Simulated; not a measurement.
# Zn5Ba2EuS6, a composed functional: a self-consistent calculation at fixed positions

Program: an electronic-structure code (development build), plane waves with its own PAW datasets. The cell is a known structure type with other elements put in, at an estimated volume. It was generated, and needn't be a real material.

## Input

Lengths are in Å, energies in eV and positions fractional. Keys for the starting density, mixing and convergence are left out.

```yaml
crystal:
  lattice:
    - [0.0, 4.156855, 0.0]
    - [6.835859, -2.078427, 0.0]
    - [0.92419, 0.0, -10.982894]
  atoms:
    - { symbol: Zn, position: [0.01946, 0.03892, 0.7454] }
    - { symbol: Zn, position: [0.98054, 0.96108, 0.2546] }
    - { symbol: Zn, position: [0.0, 0.0, 0.0] }
    - { symbol: Ba, position: [0.25106, 0.50212, 0.29239] }
    - { symbol: Ba, position: [0.74894, 0.49788, 0.70761] }
    - { symbol: Eu, position: [0.5, 0.0, 0.5] }
    - { symbol: S, position: [0.157, 0.314, 0.8984] }
    - { symbol: S, position: [0.843, 0.686, 0.1016] }
    - { symbol: S, position: [0.1336, 0.2672, 0.5515] }
    - { symbol: S, position: [0.8664, 0.7328, 0.4485] }
    - { symbol: Zn, position: [0.3505, 0.701, 0.96514] }
    - { symbol: Zn, position: [0.6495, 0.299, 0.03486] }
    - { symbol: S, position: [0.4136, 0.8272, 0.7437] }
    - { symbol: S, position: [0.5864, 0.1728, 0.2563] }
kpoints:
  mp_grid: { grid: [5, 3, 2], shift: [0.0, 0.0, 0.5] }
magnetization:
  spin_polarized: false
scf:
  occupations: { method: fermi_dirac }
  lower_state_search: "off"
hamiltonian:
  pseudopotentials: { kind: paw }
  xc:
    exchange: { pbe: { weight: 1.0, kappa: 1.166, mu: 0.1764 } }
    correlation: { pbe: { weight: 1.0, beta: 0.0516 } }
basis:
  ecutwfc: 420
```

## Result

- Free energy: -42481.9558 eV per cell, -3034.4254 eV per atom (its zero depends on the PAW datasets)
- Energy extrapolated to zero smearing: -42481.4202 eV per cell
- Valence electrons: 133
- k-points at the start of the run: 15
- Spin: not polarised

Electrons near each atom are the smooth valence density's integral over a sphere (radii in Å: Zn 1.40, Ba 1.40, Eu 1.40, S 1.32). The spheres may overlap, only waves up to 11 Å⁻¹ are summed, and the values aren't ionic charges.

| Atom | Electrons |
|---|---|
| Zn 1 | 11.14 |
| Zn 2 | 11.14 |
| Zn 3 | 11.29 |
| Ba 4 | 7.42 |
| Ba 5 | 7.42 |
| Eu 6 | 14.79 |
| S 7 | 5.36 |
| S 8 | 5.36 |
| S 9 | 5.35 |
| S 10 | 5.35 |
| Zn 11 | 11.08 |
| Zn 12 | 11.08 |
| S 13 | 5.36 |
| S 14 | 5.36 |

Long-wave Fourier components of the smooth valence density, as its integral over the cell times exp(-iG·r), in electrons:

| h k l | d, Å | Re | Im |
|---|---|---|---|
| 0 0 1 | 10.983 | 10.6 | 0.00 |
| 0 1 0 | 6.812 | 24.6 | 0.00 |
| 0 1 1 | 6.019 | -8.09 | 0.00 |
| 0 1 -1 | 5.583 | -9.32 | 0.00 |
| 0 0 2 | 5.491 | 11.6 | 0.00 |
| 0 1 2 | 4.462 | -3.05 | 0.00 |
| 0 1 -2 | 4.110 | 7.33 | 0.00 |
| 1 0 0 | 3.976 | 8.06 | 0.00 |
| 1 -1 0 | 3.976 | 8.06 | 0.00 |
| 1 0 1 | 3.768 | 13.7 | 0.00 |
| 1 -1 -1 | 3.768 | 13.7 | 0.00 |
| 1 -1 1 | 3.709 | 2.85 | 0.00 |
| 1 0 -1 | 3.709 | 2.85 | 0.00 |
| 0 0 3 | 3.661 | 15.4 | 0.00 |

This state isn't known to be the ground state.
